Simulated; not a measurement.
# Cs2TiCl6, r2SCAN: a self-consistent calculation at fixed positions

Program: an electronic-structure code (development build), plane waves with its own PAW datasets. The cell is a known structure type with other elements put in, at an estimated volume. It was generated, and needn't be a real material.

## Input

Lengths are in Å, energies in eV and positions fractional. Keys for the starting density, mixing and convergence are left out.

```yaml
crystal:
  lattice:
    - [0.0, 5.03491012, 5.03491012]
    - [5.03491012, 0.0, 5.03491012]
    - [5.03491012, 5.03491012, 0.0]
  atoms:
    - { symbol: Cs, position: [0.25, 0.25, 0.25] }
    - { symbol: Cs, position: [0.75, 0.75, 0.75] }
    - { symbol: Ti, position: [0.0, 0.0, 0.0] }
    - { symbol: Cl, position: [0.2306, 0.7694, 0.2306] }
    - { symbol: Cl, position: [0.2306, 0.7694, 0.7694] }
    - { symbol: Cl, position: [0.7694, 0.2306, 0.7694] }
    - { symbol: Cl, position: [0.7694, 0.2306, 0.2306] }
    - { symbol: Cl, position: [0.2306, 0.2306, 0.7694] }
    - { symbol: Cl, position: [0.7694, 0.7694, 0.2306] }
kpoints:
  mp_grid: { grid: [3, 3, 3], shift: [0.0, 0.0, 0.0] }
magnetization:
  spin_polarized: false
scf:
  occupations: { method: fermi_dirac }
  lower_state_search: "off"
hamiltonian:
  pseudopotentials: { kind: paw }
  xc: r2scan
basis:
  ecutwfc: 500
```

## Result

- Free energy: -20396.6561 eV per cell, -2266.2951 eV per atom (its zero depends on the PAW datasets)
- Energy extrapolated to zero smearing: -20396.6561 eV per cell
- Valence electrons: 72
- k-points at the start of the run: 4
- Spin: not polarised

Electrons near each atom are the smooth valence density's integral over a sphere (radii in Å: Cs 1.40, Ti 1.40, Cl 1.28). The spheres may overlap, only waves up to 11 Å⁻¹ are summed, and the values aren't ionic charges.

| Atom | Electrons |
|---|---|
| Cs 1 | 6.69 |
| Cs 2 | 6.69 |
| Ti 3 | 11.13 |
| Cl 4 | 6.27 |
| Cl 5 | 6.27 |
| Cl 6 | 6.27 |
| Cl 7 | 6.27 |
| Cl 8 | 6.27 |
| Cl 9 | 6.27 |

Long-wave Fourier components of the smooth valence density, as its integral over the cell times exp(-iG·r), in electrons:

| h k l | d, Å | Re | Im |
|---|---|---|---|
| 0 0 1 | 5.814 | 14.3 | 0.00 |
| 0 1 0 | 5.814 | 14.3 | 0.00 |
| 1 0 0 | 5.814 | 14.3 | 0.00 |
| 1 1 1 | 5.814 | 14.3 | 0.00 |
| 0 1 1 | 5.035 | 9.27 | 0.00 |
| 1 0 1 | 5.035 | 9.27 | 0.00 |
| 1 1 0 | 5.035 | 9.27 | 0.00 |
| 0 1 -1 | 3.560 | 7.86 | 0.00 |
| 1 0 -1 | 3.560 | 7.86 | 0.00 |
| 1 1 2 | 3.560 | 7.86 | 0.00 |
| 1 2 1 | 3.560 | 7.86 | 0.00 |
| 1 -1 0 | 3.560 | 7.86 | 0.00 |
| 2 1 1 | 3.560 | 7.86 | 0.00 |
| 0 1 2 | 3.036 | 6.31 | 0.00 |

This state isn't known to be the ground state.
